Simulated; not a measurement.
# SnBr3Mn, r2SCAN: a self-consistent calculation at fixed positions

Program: an electronic-structure code (development build), plane waves with its own PAW datasets. The cell is a known structure type with other elements put in, at an estimated volume. It was generated, and needn't be a real material.

## Input

Lengths are in Å, energies in eV and positions fractional. Keys for the starting density, mixing and convergence are left out.

```yaml
crystal:
  lattice:
    - [5.900893, 0.0, 0.0]
    - [0.0, 5.900893, 0.0]
    - [0.0, 0.0, 5.900893]
  atoms:
    - { symbol: Sn, position: [0.5, 0.5, 0.5] }
    - { symbol: Br, position: [0.0, 0.5, 0.5] }
    - { symbol: Br, position: [0.5, 0.0, 0.5] }
    - { symbol: Br, position: [0.5, 0.5, 0.0] }
    - { symbol: Mn, position: [0.0, 0.0, 0.0] }
kpoints:
  mp_grid: { grid: [3, 3, 3], shift: [0.0, 0.0, 0.0] }
magnetization:
  spin_polarized: false
scf:
  occupations: { method: fermi_dirac }
  lower_state_search: "off"
hamiltonian:
  pseudopotentials: { kind: paw }
  xc: r2scan
basis:
  ecutwfc: 500
```

## Result

- Free energy: -18316.8060 eV per cell, -3663.3612 eV per atom (its zero depends on the PAW datasets)
- Energy extrapolated to zero smearing: -18316.6099 eV per cell
- Valence electrons: 50
- k-points at the start of the run: 4
- Spin: not polarised

Electrons near each atom are the smooth valence density's integral over a sphere (radii in Å: Sn 1.40, Br 1.40, Mn 1.40). The spheres may overlap, only waves up to 11 Å⁻¹ are summed, and the values aren't ionic charges.

| Atom | Electrons |
|---|---|
| Sn 1 | 11.94 |
| Br 2 | 6.04 |
| Br 3 | 6.04 |
| Br 4 | 6.04 |
| Mn 5 | 13.55 |

Long-wave Fourier components of the smooth valence density, as its integral over the cell times exp(-iG·r), in electrons:

| h k l | d, Å | Re | Im |
|---|---|---|---|
| 0 0 1 | 5.901 | -4.16 | 0.00 |
| 0 1 0 | 5.901 | -4.16 | 0.00 |
| 1 0 0 | 5.901 | -4.16 | 0.00 |
| 0 1 1 | 4.173 | 17.5 | 0.00 |
| 0 1 -1 | 4.173 | 17.5 | 0.00 |
| 1 0 1 | 4.173 | 17.5 | 0.00 |
| 1 0 -1 | 4.173 | 17.5 | 0.00 |
| 1 1 0 | 4.173 | 17.5 | 0.00 |
| 1 -1 0 | 4.173 | 17.5 | 0.00 |
| 1 1 1 | 3.407 | 12.7 | 0.00 |
| 1 1 -1 | 3.407 | 12.7 | 0.00 |
| 1 -1 1 | 3.407 | 12.7 | 0.00 |
| 1 -1 -1 | 3.407 | 12.7 | 0.00 |
| 0 0 2 | 2.950 | 26.7 | 0.00 |

A later search on this cell and these settings reached a state 112 meV per atom lower, so the state above isn't the ground state.
